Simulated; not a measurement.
# Cl7Ir2Cs3, a composed functional: a self-consistent calculation at fixed positions

Program: an electronic-structure code (development build), plane waves with its own PAW datasets. The cell is a known structure type with other elements put in, then strained and with its atoms displaced. It was generated, and needn't be a real material.

## Input

Lengths are in Å, energies in eV and positions fractional. Keys for the starting density, mixing and convergence are left out.

```yaml
crystal:
  lattice:
    - [-0.024934, 4.975714, -0.038702]
    - [4.772763, -0.024934, -0.048113]
    - [2.499199, 2.57617, -12.786914]
  atoms:
    - { symbol: Cl, position: [0.497909, 0.48798, 0.003936] }
    - { symbol: Cl, position: [0.60923, 0.114003, 0.801402] }
    - { symbol: Cl, position: [0.103634, 0.606968, 0.802374] }
    - { symbol: Cl, position: [0.4015, 0.898538, 0.198821] }
    - { symbol: Cl, position: [0.919013, 0.399328, 0.201415] }
    - { symbol: Ir, position: [0.424469, 0.42777, 0.187677] }
    - { symbol: Ir, position: [0.604159, 0.601317, 0.80203] }
    - { symbol: Cs, position: [0.19671, 0.197312, 0.620354] }
    - { symbol: Cs, position: [0.816707, 0.817042, 0.387895] }
    - { symbol: Cl, position: [0.303368, 0.298656, 0.379959] }
    - { symbol: Cl, position: [0.695622, 0.694994, 0.614541] }
    - { symbol: Cs, position: [1.0e-06, 0.981132, 0.002703] }
kpoints:
  mp_grid: { grid: [4, 4, 2], shift: [0.5, 0.0, 0.5] }
magnetization:
  spin_polarized: false
scf:
  occupations: { method: fermi_dirac }
  lower_state_search: "off"
hamiltonian:
  pseudopotentials: { kind: paw }
  xc: { exchange: r2scan, correlation: pbe }
basis:
  ecutwfc: 500
```

## Result

- Free energy: -48549.5227 eV per cell, -4045.7936 eV per atom (its zero depends on the PAW datasets)
- Energy extrapolated to zero smearing: -48549.4617 eV per cell
- Valence electrons: 110
- k-points at the start of the run: 16
- Spin: not polarised

Electrons near each atom are the smooth valence density's integral over a sphere (radii in Å: Cl 1.28, Ir 1.40, Cs 1.40). The spheres may overlap, only waves up to 11 Å⁻¹ are summed, and the values aren't ionic charges.

| Atom | Electrons |
|---|---|
| Cl 1 | 6.35 |
| Cl 2 | 6.41 |
| Cl 3 | 6.33 |
| Cl 4 | 6.42 |
| Cl 5 | 6.32 |
| Ir 6 | 15.93 |
| Ir 7 | 15.88 |
| Cs 8 | 6.73 |
| Cs 9 | 6.74 |
| Cl 10 | 6.30 |
| Cl 11 | 6.33 |
| Cs 12 | 6.72 |

Long-wave Fourier components of the smooth valence density, as its integral over the cell times exp(-iG·r), in electrons:

| h k l | d, Å | Re | Im |
|---|---|---|---|
| 0 0 1 | 12.740 | 12.7 | 0.15 |
| 0 0 2 | 6.370 | -26.4 | -1.74 |
| 1 0 1 | 4.897 | -22.2 | 0.47 |
| 1 0 0 | 4.868 | -21.5 | 1.44 |
| 0 1 1 | 4.707 | -21.1 | 1.02 |
| 0 1 0 | 4.673 | -22.1 | 1.93 |
| 1 0 2 | 4.323 | 6.81 | 1.25 |
| 1 0 -1 | 4.263 | 5.72 | -0.68 |
| 0 0 3 | 4.247 | -16.9 | -2.69 |
| 0 1 2 | 4.196 | 8.34 | 1.38 |
| 0 1 -1 | 4.125 | 4.30 | -0.10 |
| 1 0 3 | 3.588 | 22.1 | -0.54 |
| 1 0 -2 | 3.532 | 21.1 | -3.16 |
| 0 1 3 | 3.519 | 21.7 | -1.23 |

This state isn't known to be the ground state.
